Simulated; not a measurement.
# F6CdPd, r2SCAN with spin-orbit coupling: a self-consistent calculation at fixed positions

Program: an electronic-structure code (development build), plane waves with its own PAW datasets. The cell matches entry 1537401 of the Crystallography Open Database, at 1.008 times its volume per atom.

## Input

Lengths are in Å, energies in eV and positions fractional. Keys for the starting density, mixing and convergence are left out.

```yaml
crystal:
  lattice:
    - [5.093115, 0.0, 0.0]
    - [-2.546557, 4.410768, 0.0]
    - [-2.546557, 1.470256, 4.809054]
  atoms:
    - { symbol: F, position: [0.25, 0.083, 0.751] }
    - { symbol: F, position: [0.917, 0.416, 0.751] }
    - { symbol: F, position: [0.584, 0.75, 0.751] }
    - { symbol: F, position: [0.75, 0.917, 0.249] }
    - { symbol: F, position: [0.083, 0.584, 0.249] }
    - { symbol: F, position: [0.416, 0.25, 0.249] }
    - { symbol: Cd, position: [0.5, 0.5, 0.5] }
    - { symbol: Pd, position: [0.0, 0.0, 0.0], spin: 1, spin_axis: [-0.45177, 0.26083, 0.85315] }
kpoints:
  mp_grid: { grid: [4, 4, 4], shift: [0.0, 0.0, 0.5] }
magnetization:
  noncollinear: true
  spin_orbit: true
scf:
  occupations: { method: fermi_dirac }
hamiltonian:
  pseudopotentials: { kind: paw_fr }
  xc: r2scan
basis:
  ecutwfc: 500
```

## Result

- Free energy: -20092.8595 eV per cell, -2511.6074 eV per atom (its zero depends on the PAW datasets)
- Energy extrapolated to zero smearing: -20092.8582 eV per cell
- Valence electrons: 80
- k-points at the start of the run: 32
- Spin: spinor wavefunctions, with every site's spin moment under 0.01 μB

Electrons near each atom are the smooth valence density's integral over a sphere (radii in Å: F 0.96, Cd 1.40, Pd 1.40). The spheres may overlap, only waves up to 11 Å⁻¹ are summed, and the values aren't ionic charges.

| Atom | Electrons |
|---|---|
| F 1 | 6.66 |
| F 2 | 6.66 |
| F 3 | 6.66 |
| F 4 | 6.66 |
| F 5 | 6.66 |
| F 6 | 6.66 |
| Cd 7 | 18.99 |
| Pd 8 | 17.00 |

Long-wave Fourier components of the smooth valence density, as its integral over the cell times exp(-iG·r), in electrons:

| h k l | d, Å | Re | Im |
|---|---|---|---|
| 0 0 1 | 4.809 | -1.80 | 0.00 |
| 0 1 0 | 4.218 | -2.06 | 0.00 |
| 1 0 0 | 4.218 | -2.06 | 0.00 |
| 1 -1 -1 | 4.218 | -2.06 | 0.00 |
| 0 1 1 | 3.763 | 28.1 | 0.00 |
| 1 0 -1 | 3.763 | 28.1 | 0.00 |
| 1 -1 0 | 3.763 | 28.1 | 0.00 |
| 0 1 -1 | 2.792 | 23.4 | 0.00 |
| 1 0 1 | 2.792 | 23.4 | 0.00 |
| 1 -1 -2 | 2.792 | 23.4 | 0.00 |
| 1 1 0 | 2.547 | 7.08 | 0.00 |
| 1 -2 -1 | 2.547 | 7.08 | 0.00 |
| 2 -1 -1 | 2.547 | 7.08 | 0.00 |
| 0 1 2 | 2.415 | -2.14 | 0.00 |

This state isn't known to be the ground state.
